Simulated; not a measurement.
# Sn, a composed functional: a self-consistent calculation at fixed positions

Program: an electronic-structure code (development build), plane waves with its own PAW datasets. The system is an isolated atom, molecule or cluster in a periodic box.

## Input

Lengths are in Å, energies in eV and positions fractional. Keys for the starting density, mixing and convergence are left out.

```yaml
crystal:
  lattice:
    - [10.804593, 0.0, 0.0]
    - [0.0, 10.551509, 0.0]
    - [0.0, 0.0, 10.953286]
  atoms:
    - { symbol: Sn, position: [0.5, 0.5, 0.5], spin: 2.0 }
kpoints:
  mp_grid: { grid: [1, 1, 1], shift: [0, 0, 0] }
magnetization:
  spin_polarized: true
scf:
  occupations: { method: gaussian, width: 0.0194 }
hamiltonian:
  pseudopotentials: { kind: paw }
  xc: { exchange: pbe, correlation: pbe, exx: { coeff: 0.393 } }
basis:
  ecutwfc: 420
```

## Result

- Free energy: -6026.4166 eV per cell, -6026.4166 eV per atom (its zero depends on the PAW datasets)
- Valence electrons: 14
- Spin: collinear
- Total spin moment of the cell: about 2.0 μB

Electrons near each atom are the smooth valence density's integral over a sphere (radii in Å: Sn 1.40). The spheres may overlap, only waves up to 11 Å⁻¹ are summed, and the values aren't ionic charges. The spin moments are the program's own, from other spheres that don't overlap.

| Atom | Electrons | Spin moment, μB |
|---|---|---|
| Sn 1 | 11.96 | 2.00 |

Long-wave Fourier components of the smooth valence density, as its integral over the cell times exp(-iG·r), in electrons:

| h k l | d, Å | Re | Im |
|---|---|---|---|
| 0 0 1 | 10.953 | -13.3 | 0.00 |
| 1 0 0 | 10.805 | -13.2 | 0.00 |
| 0 1 0 | 10.552 | -13.2 | 0.00 |
| 1 0 1 | 7.692 | 12.7 | 0.00 |
| 1 0 -1 | 7.692 | 12.5 | 0.00 |
| 0 1 1 | 7.599 | 12.4 | 0.00 |
| 0 1 -1 | 7.599 | 12.7 | 0.00 |
| 1 1 0 | 7.549 | 12.4 | 0.00 |
| 1 -1 0 | 7.549 | 12.7 | 0.00 |
| 1 1 1 | 6.216 | -11.8 | 0.00 |
| 1 1 -1 | 6.216 | -11.9 | 0.00 |
| 1 -1 1 | 6.216 | -12.2 | 0.00 |
| 1 -1 -1 | 6.216 | -11.9 | 0.00 |
| 0 0 2 | 5.477 | 11.5 | 0.00 |

This state isn't known to be the ground state.
